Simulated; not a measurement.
# Pb3O8V2, a composed functional: a self-consistent calculation at fixed positions

Program: an electronic-structure code (development build), plane waves with its own PAW datasets. The cell matches entry 1534194 of the Crystallography Open Database, at 1.028 times its volume per atom.

## Input

Lengths are in Å, energies in eV and positions fractional. Keys for the starting density, mixing and convergence are left out.

```yaml
crystal:
  lattice:
    - [7.71939194, 0.0, 0.0]
    - [5.35942751, 5.55567161, 0.0]
    - [5.35942751, 2.276595, 5.06779595]
  atoms:
    - { symbol: Pb, position: [0.0, 0.0, 0.0] }
    - { symbol: O, position: [0.335, 0.335, 0.335] }
    - { symbol: O, position: [0.665, 0.665, 0.665] }
    - { symbol: O, position: [0.282, 0.282, 0.75] }
    - { symbol: O, position: [0.75, 0.282, 0.282] }
    - { symbol: O, position: [0.282, 0.75, 0.282] }
    - { symbol: O, position: [0.718, 0.718, 0.25] }
    - { symbol: O, position: [0.718, 0.25, 0.718] }
    - { symbol: O, position: [0.25, 0.718, 0.718] }
    - { symbol: Pb, position: [0.208, 0.208, 0.208] }
    - { symbol: Pb, position: [0.792, 0.792, 0.792] }
    - { symbol: V, position: [0.412, 0.412, 0.412] }
    - { symbol: V, position: [0.588, 0.588, 0.588] }
kpoints:
  mp_grid: { grid: [4, 4, 4], shift: [0.5, 0.5, 0.5] }
magnetization:
  spin_polarized: false
scf:
  occupations: { method: fermi_dirac }
  lower_state_search: "off"
hamiltonian:
  pseudopotentials: { kind: paw }
  xc: { exchange: { slater: 0.45, rpw86: 0.55 }, correlation: lda }
basis:
  ecutwfc: 420
```

## Result

- Free energy: -45996.1020 eV per cell, -3538.1617 eV per atom (its zero depends on the PAW datasets)
- Energy extrapolated to zero smearing: -45996.1020 eV per cell
- Valence electrons: 116
- k-points at the start of the run: 10
- Spin: not polarised

Electrons near each atom are the smooth valence density's integral over a sphere (radii in Å: Pb 1.40, O 0.95, V 1.40). The spheres may overlap, only waves up to 11 Å⁻¹ are summed, and the values aren't ionic charges.

| Atom | Electrons |
|---|---|
| Pb 1 | 11.62 |
| O 2 | 5.78 |
| O 3 | 5.78 |
| O 4 | 5.66 |
| O 5 | 5.66 |
| O 6 | 5.66 |
| O 7 | 5.66 |
| O 8 | 5.66 |
| O 9 | 5.66 |
| Pb 10 | 11.64 |
| Pb 11 | 11.64 |
| V 12 | 15.28 |
| V 13 | 15.28 |

Long-wave Fourier components of the smooth valence density, as its integral over the cell times exp(-iG·r), in electrons:

| h k l | d, Å | Re | Im |
|---|---|---|---|
| 1 1 1 | 6.888 | -5.10 | 0.00 |
| 0 0 1 | 5.068 | -11.9 | 0.00 |
| 0 1 0 | 5.068 | -11.9 | 0.00 |
| 1 0 0 | 5.068 | -11.9 | 0.00 |
| 1 0 1 | 4.664 | 7.90 | 0.00 |
| 0 1 1 | 4.664 | 7.90 | 0.00 |
| 1 1 0 | 4.664 | 7.90 | 0.00 |
| 2 1 1 | 3.674 | -6.35 | 0.00 |
| 1 1 2 | 3.674 | -6.35 | 0.00 |
| 1 2 1 | 3.674 | -6.35 | 0.00 |
| 2 2 2 | 3.444 | -19.6 | 0.00 |
| 2 1 2 | 3.242 | 31.1 | 0.00 |
| 2 2 1 | 3.242 | 31.1 | 0.00 |
| 1 2 2 | 3.242 | 31.1 | 0.00 |

This state isn't known to be the ground state.
